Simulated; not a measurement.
# Y4Au6Sn4, PBE: a self-consistent calculation at fixed positions

Program: an electronic-structure code (development build), plane waves with its own PAW datasets. The cell is a known structure type with other elements put in, then strained and with its atoms displaced. It was generated, and needn't be a real material.

## Input

Lengths are in Å, energies in eV and positions fractional. Keys for the starting density, mixing and convergence are left out.

```yaml
crystal:
  lattice:
    - [4.607311, 0.058254, 0.030376]
    - [-2.253206, 4.066306, 0.017898]
    - [-2.187256, 1.461267, 15.786449]
  atoms:
    - { symbol: "Y", position: [0.462289, 0.608817, 0.264978] }
    - { symbol: "Y", position: [0.57587, 0.441012, 0.73441] }
    - { symbol: "Y", position: [0.462459, 0.515229, 0.493122] }
    - { symbol: "Y", position: [0.048147, 0.037051, 0.994472] }
    - { symbol: Au, position: [0.071181, 0.97984, 0.185632] }
    - { symbol: Au, position: [0.90333, 0.0073, 0.821129] }
    - { symbol: Au, position: [0.241047, 0.834835, 0.618293] }
    - { symbol: Au, position: [0.796757, 0.173337, 0.390847] }
    - { symbol: Au, position: [0.336993, 0.617597, 0.064006] }
    - { symbol: Au, position: [0.667472, 0.351282, 0.936057] }
    - { symbol: Sn, position: [0.121768, 0.876868, 0.369465] }
    - { symbol: Sn, position: [0.893645, 0.135384, 0.625409] }
    - { symbol: Sn, position: [0.279336, 0.702616, 0.880853] }
    - { symbol: Sn, position: [0.722446, 0.306716, 0.131328] }
kpoints:
  mp_grid: { grid: [5, 5, 2], shift: [0.5, 0.5, 0.0] }
magnetization:
  spin_polarized: false
scf:
  occupations: { method: cold, width: 0.1323 }
  lower_state_search: "off"
hamiltonian:
  pseudopotentials: { kind: paw }
  xc: pbe
basis:
  ecutwfc: 420
```

## Result

- Free energy: -118395.5822 eV per cell, -8456.8273 eV per atom (its zero depends on the PAW datasets)
- Energy extrapolated to zero smearing: -118395.5814 eV per cell
- Valence electrons: 214
- k-points at the start of the run: 26
- Spin: not polarised

Electrons near each atom are the smooth valence density's integral over a sphere (radii in Å: Y 1.40, Au 1.40, Sn 1.40). The spheres may overlap, only waves up to 11 Å⁻¹ are summed, and the values aren't ionic charges.

| Atom | Electrons |
|---|---|
| Y 1 | 8.91 |
| Y 2 | 8.87 |
| Y 3 | 8.81 |
| Y 4 | 9.18 |
| Au 5 | 18.04 |
| Au 6 | 18.04 |
| Au 7 | 17.97 |
| Au 8 | 17.99 |
| Au 9 | 18.03 |
| Au 10 | 18.08 |
| Sn 11 | 12.49 |
| Sn 12 | 12.44 |
| Sn 13 | 12.43 |
| Sn 14 | 12.36 |

Long-wave Fourier components of the smooth valence density, as its integral over the cell times exp(-iG·r), in electrons:

| h k l | d, Å | Re | Im |
|---|---|---|---|
| 0 0 1 | 15.788 | 19.8 | -0.66 |
| 0 0 2 | 7.894 | 5.50 | 2.09 |
| 0 0 3 | 5.263 | 3.84 | 2.97 |
| 0 1 0 | 4.073 | 19.1 | -0.50 |
| 1 0 0 | 4.049 | 13.9 | -1.30 |
| 0 1 1 | 4.045 | -17.6 | -0.97 |
| 1 0 -1 | 3.987 | -0.95 | 2.20 |
| 1 -1 -1 | 3.958 | 8.38 | -0.56 |
| 0 0 4 | 3.947 | -45.1 | 7.46 |
| 1 -1 0 | 3.920 | -1.89 | 5.61 |
| 1 0 1 | 3.861 | -9.99 | -1.38 |
| 0 1 -1 | 3.851 | -13.6 | -2.61 |
| 0 1 2 | 3.780 | -11.7 | -2.49 |
| 1 -1 -2 | 3.763 | -16.6 | 4.22 |

This state isn't known to be the ground state.
